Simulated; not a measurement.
# C2ONH7, a composed functional: a self-consistent calculation at fixed positions

Program: an electronic-structure code (development build), plane waves with its own PAW datasets. The system is an isolated atom, molecule or cluster in a periodic box.

## Input

Lengths are in Å, energies in eV and positions fractional. Keys for the starting density, mixing and convergence are left out.

```yaml
crystal:
  lattice:
    - [14.02144, 0.0, 0.0]
    - [0.0, 11.909526, 0.0]
    - [0.0, 0.0, 11.137747]
  atoms:
    - { symbol: C, position: [0.59547262, 0.546412268, 0.515325426] }
    - { symbol: O, position: [0.516932667, 0.559152241, 0.43046822] }
    - { symbol: "N", position: [0.42978248, 0.561678038, 0.48239792] }
    - { symbol: C, position: [0.404270122, 0.438787112, 0.506615183] }
    - { symbol: H, position: [0.592359877, 0.463904201, 0.556447143] }
    - { symbol: H, position: [0.586976176, 0.60365722, 0.573849269] }
    - { symbol: H, position: [0.663354504, 0.553371134, 0.46311372] }
    - { symbol: H, position: [0.445988347, 0.592118928, 0.576193062] }
    - { symbol: H, position: [0.415238619, 0.39634278, 0.423806938] }
    - { symbol: H, position: [0.336645496, 0.43696287, 0.535881009] }
    - { symbol: H, position: [0.451825375, 0.402808883, 0.568817566] }
kpoints:
  mp_grid: { grid: [1, 1, 1], shift: [0.0, 0.0, 0.0] }
magnetization:
  spin_polarized: false
scf:
  occupations: { method: fermi_dirac }
  lower_state_search: "off"
hamiltonian:
  pseudopotentials: { kind: paw }
  xc:
    exchange: { pbe: { weight: 1.0, kappa: 0.561, mu: 0.2528 } }
    correlation: pbe
basis:
  ecutwfc: 420
```

## Result

- Free energy: -1564.1894 eV per cell, -142.1990 eV per atom (its zero depends on the PAW datasets)
- Energy extrapolated to zero smearing: -1564.1894 eV per cell
- Valence electrons: 26
- k-points at the start of the run: 1
- Spin: not polarised

Electrons near each atom are the smooth valence density's integral over a sphere (radii in Å: C 1.06, O 0.95, N 1.02, H 0.66). The spheres may overlap, only waves up to 11 Å⁻¹ are summed, and the values aren't ionic charges.

| Atom | Electrons |
|---|---|
| C 1 | 4.81 |
| O 2 | 5.99 |
| N 3 | 5.45 |
| C 4 | 4.78 |
| H 5 | 0.89 |
| H 6 | 1.08 |
| H 7 | 0.84 |
| H 8 | 0.81 |
| H 9 | 0.91 |
| H 10 | 0.99 |
| H 11 | 0.93 |

Long-wave Fourier components of the smooth valence density, as its integral over the cell times exp(-iG·r), in electrons:

| h k l | d, Å | Re | Im |
|---|---|---|---|
| 1 0 0 | 14.021 | -22.1 | -1.63 |
| 0 1 0 | 11.909 | -23.1 | 3.43 |
| 0 0 1 | 11.138 | -24.0 | -1.54 |
| 1 1 0 | 9.077 | 17.9 | -2.00 |
| 1 -1 0 | 9.077 | 21.5 | 4.55 |
| 1 0 1 | 8.721 | 20.3 | 3.23 |
| 1 0 -1 | 8.721 | 20.5 | -0.03 |
| 0 1 1 | 8.135 | 22.2 | -1.67 |
| 0 1 -1 | 8.135 | 20.5 | -4.56 |
| 1 1 1 | 7.036 | -17.2 | 0.12 |
| 1 1 -1 | 7.036 | -15.7 | 3.30 |
| 1 -1 1 | 7.036 | -19.0 | -5.69 |
| 1 -1 -1 | 7.036 | -20.7 | -2.78 |
| 2 0 0 | 7.011 | 12.9 | 2.71 |

This state isn't known to be the ground state.
